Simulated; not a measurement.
# Sn2Cd6, a composed functional: a self-consistent calculation at fixed positions

Program: an electronic-structure code (development build), plane waves with its own PAW datasets. The cell is a known structure type with other elements put in, at an estimated volume. It was generated, and needn't be a real material.

## Input

Lengths are in Å, energies in eV and positions fractional. Keys for the starting density, mixing and convergence are left out.

```yaml
crystal:
  lattice:
    - [5.655116, 0.0, 0.0]
    - [0.0, 5.655116, 0.0]
    - [0.0, 0.0, 5.655116]
  atoms:
    - { symbol: Sn, position: [0.0, 0.0, 0.0] }
    - { symbol: Sn, position: [0.5, 0.5, 0.5] }
    - { symbol: Cd, position: [0.25, 0.0, 0.5] }
    - { symbol: Cd, position: [0.5, 0.75, 0.0] }
    - { symbol: Cd, position: [0.75, 0.0, 0.5] }
    - { symbol: Cd, position: [0.5, 0.25, 0.0] }
    - { symbol: Cd, position: [0.0, 0.5, 0.75] }
    - { symbol: Cd, position: [0.0, 0.5, 0.25] }
kpoints:
  mp_grid: { grid: [2, 2, 2], shift: [0, 0, 0] }
magnetization:
  spin_polarized: false
scf:
  occupations: { method: fermi_dirac, width: 0.0106 }
hamiltonian:
  pseudopotentials: { kind: paw }
  xc: { exchange: pbe, correlation: pbe, exx: { coeff: 0.226 } }
basis:
  ecutwfc: 420
```

## Result

The hybrid ran on the mesh above. Its free energy and density were then corrected to a 3×3×3 mesh, by adding the change that a PBE run showed between the two meshes.

- Free energy: -61596.6126 eV per cell, -7699.5766 eV per atom (its zero depends on the PAW datasets)
- Valence electrons: 148
- k-points at the start of the run: 4
- Spin: not polarised

Electrons near each atom are the smooth valence density's integral over a sphere (radii in Å: Sn 1.40, Cd 1.40). The spheres may overlap, only waves up to 11 Å⁻¹ are summed, and the values aren't ionic charges.

| Atom | Electrons |
|---|---|
| Sn 1 | 12.20 |
| Sn 2 | 12.20 |
| Cd 3 | 18.74 |
| Cd 4 | 18.74 |
| Cd 5 | 18.74 |
| Cd 6 | 18.74 |
| Cd 7 | 18.74 |
| Cd 8 | 18.74 |

Long-wave Fourier components of the smooth valence density, as its integral over the cell times exp(-iG·r), in electrons:

| h k l | d, Å | Re | Im |
|---|---|---|---|
| 0 1 1 | 3.999 | -11.5 | 0.00 |
| 0 1 -1 | 3.999 | -11.5 | 0.00 |
| 1 0 1 | 3.999 | -11.5 | 0.00 |
| 1 0 -1 | 3.999 | -11.5 | 0.00 |
| 1 1 0 | 3.999 | -11.5 | 0.00 |
| 1 -1 0 | 3.999 | -11.5 | 0.00 |
| 0 0 2 | 2.828 | 41.3 | 0.00 |
| 0 2 0 | 2.828 | 41.3 | 0.00 |
| 2 0 0 | 2.828 | 41.3 | 0.00 |
| 0 1 2 | 2.529 | 47.2 | 0.00 |
| 0 1 -2 | 2.529 | 47.2 | 0.00 |
| 0 2 1 | 2.529 | -47.2 | 0.00 |
| 0 2 -1 | 2.529 | -47.2 | 0.00 |
| 1 0 2 | 2.529 | -47.2 | 0.00 |

This state isn't known to be the ground state.
